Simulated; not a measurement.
# K2LiAlF6, r2SCAN: a self-consistent calculation at fixed positions

Program: an electronic-structure code (development build), plane waves with its own PAW datasets. The cell is strained, with displaced atoms. It was generated, and needn't be a real material.

## Input

Lengths are in Å, energies in eV and positions fractional. Keys for the starting density, mixing and convergence are left out.

```yaml
crystal:
  lattice:
    - [0.00385, 3.845293, 4.015776]
    - [3.979946, -0.142489, 4.162115]
    - [3.83059, 3.842277, 0.006867]
  atoms:
    - { symbol: K, position: [0.239957, 0.258029, 0.24485] }
    - { symbol: K, position: [0.745731, 0.754816, 0.75824] }
    - { symbol: Li, position: [0.501784, 0.491207, 0.505863] }
    - { symbol: Al, position: [0.994143, 0.0101, 0.999026] }
    - { symbol: F, position: [0.763784, 0.234791, 0.237701] }
    - { symbol: F, position: [0.232218, 0.763353, 0.240625] }
    - { symbol: F, position: [0.223883, 0.764982, 0.762574] }
    - { symbol: F, position: [0.791455, 0.222267, 0.754165] }
    - { symbol: F, position: [0.217962, 0.23345, 0.76726] }
    - { symbol: F, position: [0.757757, 0.763637, 0.24372] }
kpoints:
  mp_grid: { grid: [4, 4, 4], shift: [0.5, 0.0, 0.0] }
magnetization:
  spin_polarized: false
scf:
  occupations: { method: gaussian, width: 0.2022 }
  lower_state_search: "off"
hamiltonian:
  pseudopotentials: { kind: paw }
  xc: r2scan
basis:
  ecutwfc: 500
```

## Result

- Free energy: -8706.2113 eV per cell, -870.6211 eV per atom (its zero depends on the PAW datasets)
- Energy extrapolated to zero smearing: -8706.2113 eV per cell
- Valence electrons: 66
- k-points at the start of the run: 32
- Spin: not polarised

Electrons near each atom are the smooth valence density's integral over a sphere (radii in Å: K 1.40, Li 1.40, Al 1.40, F 0.96). The spheres may overlap, only waves up to 11 Å⁻¹ are summed, and the values aren't ionic charges.

| Atom | Electrons |
|---|---|
| K 1 | 7.86 |
| K 2 | 7.86 |
| Li 3 | 2.98 |
| Al 4 | 4.15 |
| F 5 | 6.80 |
| F 6 | 6.78 |
| F 7 | 6.78 |
| F 8 | 6.82 |
| F 9 | 6.79 |
| F 10 | 6.76 |

Long-wave Fourier components of the smooth valence density, as its integral over the cell times exp(-iG·r), in electrons:

| h k l | d, Å | Re | Im |
|---|---|---|---|
| 0 1 0 | 4.747 | 3.02 | -0.05 |
| 1 0 0 | 4.525 | 4.79 | 0.07 |
| 1 1 1 | 4.524 | 2.06 | 0.09 |
| 0 0 1 | 4.513 | 2.02 | 0.05 |
| 1 1 0 | 4.081 | 3.22 | -0.92 |
| 1 0 1 | 3.911 | 3.28 | 1.20 |
| 0 1 1 | 3.899 | 3.08 | 1.05 |
| 1 2 1 | 2.874 | 1.35 | -1.08 |
| 0 1 -1 | 2.873 | 1.23 | -0.94 |
| 1 -1 0 | 2.813 | 1.62 | 2.28 |
| 2 1 1 | 2.777 | 1.63 | 0.78 |
| 1 0 -1 | 2.768 | 1.10 | -1.96 |
| 1 1 2 | 2.713 | 0.77 | -0.44 |
| 1 2 0 | 2.500 | -3.24 | -0.46 |

This state isn't known to be the ground state.
